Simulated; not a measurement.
# Se4K3, r2SCAN: a self-consistent calculation at fixed positions

Program: an electronic-structure code (development build), plane waves with its own PAW datasets. The system is an isolated atom, molecule or cluster in a periodic box.

## Input

Lengths are in Å, energies in eV and positions fractional. Keys for the starting density, mixing and convergence are left out.

```yaml
crystal:
  lattice:
    - [14.702472, 0.0, 0.0]
    - [0.0, 11.095479, 0.0]
    - [0.0, 0.0, 10.69986]
  atoms:
    - { symbol: Se, position: [0.387532044, 0.37077903, 0.353804967], spin: 0.1429 }
    - { symbol: Se, position: [0.622941679, 0.62922097, 0.368067269], spin: 0.1429 }
    - { symbol: K, position: [0.264454494, 0.496207226, 0.482255279], spin: 0.1429 }
    - { symbol: K, position: [0.498470145, 0.499535021, 0.500621262], spin: 0.1429 }
    - { symbol: Se, position: [0.375671159, 0.628504638, 0.622379771], spin: 0.1429 }
    - { symbol: Se, position: [0.61485535, 0.378525239, 0.646195033], spin: 0.1429 }
    - { symbol: K, position: [0.735545506, 0.503003566, 0.518937959], spin: 0.1429 }
kpoints:
  mp_grid: { grid: [1, 1, 1], shift: [0.0, 0.0, 0.0] }
magnetization:
  spin_polarized: true
scf:
  occupations: { method: fermi_dirac }
hamiltonian:
  pseudopotentials: { kind: paw }
  xc: r2scan
basis:
  ecutwfc: 500
```

## Result

- Free energy: -26535.1411 eV per cell, -3790.7344 eV per atom (its zero depends on the PAW datasets)
- Energy extrapolated to zero smearing: -26535.0281 eV per cell
- Valence electrons: 91
- k-points at the start of the run: 1
- Spin: collinear
- Total spin moment of the cell: about 5.0 μB

Electrons near each atom are the smooth valence density's integral over a sphere (radii in Å: Se 1.40, K 1.40). The spheres may overlap, only waves up to 11 Å⁻¹ are summed, and the values aren't ionic charges. The spin moments are the program's own, from other spheres that don't overlap.

| Atom | Electrons | Spin moment, μB |
|---|---|---|
| Se 1 | 14.82 | 0.74 |
| Se 2 | 14.81 | 0.75 |
| K 3 | 7.99 | 0.03 |
| K 4 | 8.11 | 0.11 |
| Se 5 | 14.83 | 0.72 |
| Se 6 | 14.82 | 0.72 |
| K 7 | 7.98 | 0.04 |

Long-wave Fourier components of the smooth valence density, as its integral over the cell times exp(-iG·r), in electrons:

| h k l | d, Å | Re | Im |
|---|---|---|---|
| 1 0 0 | 14.703 | -57.1 | -0.01 |
| 0 1 0 | 11.095 | -68.4 | 0.43 |
| 0 0 1 | 10.700 | -65.3 | -0.57 |
| 1 1 0 | 8.857 | 40.7 | 0.24 |
| 1 -1 0 | 8.857 | 41.7 | -0.87 |
| 1 0 1 | 8.651 | 36.6 | 1.16 |
| 1 0 -1 | 8.651 | 41.4 | -0.04 |
| 0 1 1 | 7.702 | 50.8 | -2.23 |
| 0 1 -1 | 7.702 | 50.7 | -1.99 |
| 2 0 0 | 7.351 | -2.63 | 0.14 |
| 1 1 1 | 6.822 | -26.4 | 22.6 |
| 1 1 -1 | 6.822 | -31.2 | -21.0 |
| 1 -1 1 | 6.822 | -26.6 | -23.0 |
| 1 -1 -1 | 6.822 | -31.3 | 20.7 |

This state isn't known to be the ground state.
